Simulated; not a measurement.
# EuCo2Si2, PBE: a self-consistent calculation at fixed positions

Program: an electronic-structure code (development build), plane waves with its own PAW datasets. The cell is a known structure type with other elements put in, then strained and with its atoms displaced. It was generated, and needn't be a real material.

## Input

Lengths are in Å, energies in eV and positions fractional. Keys for the starting density, mixing and convergence are left out.

```yaml
crystal:
  lattice:
    - [0.072288, 4.025092, -0.029526]
    - [4.072931, 0.072288, 0.095024]
    - [1.953597, 2.08567, -5.168581]
  atoms:
    - { symbol: Eu, position: [0.996402, 0.981323, 0.01078] }
    - { symbol: Co, position: [0.736872, 0.225707, 0.492667] }
    - { symbol: Co, position: [0.238808, 0.736351, 0.520329] }
    - { symbol: Si, position: [0.373052, 0.390314, 0.26852] }
    - { symbol: Si, position: [0.593792, 0.665302, 0.769724] }
kpoints:
  mp_grid: { grid: [5, 5, 4], shift: [0.5, 0.5, 0.5] }
magnetization:
  spin_polarized: false
scf:
  occupations: { method: fermi_dirac }
  lower_state_search: "off"
hamiltonian:
  pseudopotentials: { kind: paw }
  xc: pbe
basis:
  ecutwfc: 420
```

## Result

- Free energy: -20286.5813 eV per cell, -4057.3163 eV per atom (its zero depends on the PAW datasets)
- Energy extrapolated to zero smearing: -20286.1265 eV per cell
- Valence electrons: 59
- k-points at the start of the run: 50
- Spin: not polarised

Electrons near each atom are the smooth valence density's integral over a sphere (radii in Å: Eu 1.40, Co 1.39, Si 1.40). The spheres may overlap, only waves up to 11 Å⁻¹ are summed, and the values aren't ionic charges.

| Atom | Electrons |
|---|---|
| Eu 1 | 14.73 |
| Co 2 | 16.74 |
| Co 3 | 16.72 |
| Si 4 | 3.59 |
| Si 5 | 3.52 |

Long-wave Fourier components of the smooth valence density, as its integral over the cell times exp(-iG·r), in electrons:

| h k l | d, Å | Re | Im |
|---|---|---|---|
| 0 0 1 | 5.197 | -16.8 | 0.32 |
| 0 1 0 | 3.849 | 10.1 | 1.94 |
| 1 0 1 | 3.772 | 11.8 | -0.40 |
| 1 0 0 | 3.732 | 8.54 | -0.05 |
| 0 1 1 | 3.729 | 5.47 | 1.13 |
| 1 1 1 | 2.913 | -13.1 | -3.56 |
| 1 -1 0 | 2.810 | -13.8 | 0.71 |
| 0 1 -1 | 2.700 | 10.9 | 1.73 |
| 1 0 2 | 2.646 | 5.25 | -1.09 |
| 1 0 -1 | 2.605 | 7.21 | 0.70 |
| 0 0 2 | 2.598 | 29.6 | -2.63 |
| 0 1 2 | 2.579 | 13.7 | -0.30 |
| 1 1 0 | 2.566 | 30.7 | 5.63 |
| 1 1 2 | 2.518 | 30.0 | 2.61 |

This state isn't known to be the ground state.
